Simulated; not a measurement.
# Os, a composed functional: a self-consistent calculation at fixed positions

Program: an electronic-structure code (development build), plane waves with its own PAW datasets. The cell is a known structure type with other elements put in, then strained and with its atoms displaced. It was generated, and needn't be a real material.

## Input

Lengths are in Å, energies in eV and positions fractional. Keys for the starting density, mixing and convergence are left out.

```yaml
crystal:
  lattice:
    - [0.04015, 1.880531, 1.991718]
    - [1.80475, 0.047267, 1.984601]
    - [1.787277, 1.85594, 0.06474]
  atoms:
    - { symbol: Os, position: [0.936348, 0.070447, 0.01222] }
kpoints:
  mp_grid: { grid: [8, 8, 8], shift: [0.5, 0.5, 0.5] }
magnetization:
  spin_polarized: false
scf:
  occupations: { method: fermi_dirac }
  lower_state_search: "off"
hamiltonian:
  pseudopotentials: { kind: paw }
  xc: { exchange: b88, correlation: none }
basis:
  ecutwfc: 420
```

## Result

- Free energy: -11295.1737 eV per cell, -11295.1737 eV per atom (its zero depends on the PAW datasets)
- Energy extrapolated to zero smearing: -11295.1630 eV per cell
- Valence electrons: 16
- k-points at the start of the run: 256
- Spin: not polarised

Electrons near each atom are the smooth valence density's integral over a sphere (radii in Å: Os 1.40). The spheres may overlap, only waves up to 11 Å⁻¹ are summed, and the values aren't ionic charges.

| Atom | Electrons |
|---|---|
| Os 1 | 15.60 |

Long-wave Fourier components of the smooth valence density, as its integral over the cell times exp(-iG·r), in electrons:

| h k l | d, Å | Re | Im |
|---|---|---|---|
| 1 1 1 | 2.198 | 5.99 | -0.72 |
| 1 0 0 | 2.135 | 5.27 | 2.23 |
| 0 1 0 | 2.127 | 5.13 | -2.43 |
| 0 0 1 | 2.103 | 5.55 | -0.43 |
| 1 1 0 | 1.954 | 4.86 | -0.21 |
| 1 0 1 | 1.843 | 4.09 | 1.37 |
| 0 1 1 | 1.775 | 3.43 | -1.96 |
| 2 1 1 | 1.367 | 1.81 | 0.52 |
| 1 2 1 | 1.334 | 1.46 | -0.92 |
| 0 1 -1 | 1.317 | 1.52 | -0.58 |
| 1 0 -1 | 1.294 | 1.35 | 0.70 |
| 1 1 2 | 1.286 | 1.48 | -0.29 |
| 1 -1 0 | 1.271 | 0.95 | 1.06 |
| 2 2 1 | 1.185 | 1.01 | -0.17 |

This state isn't known to be the ground state.
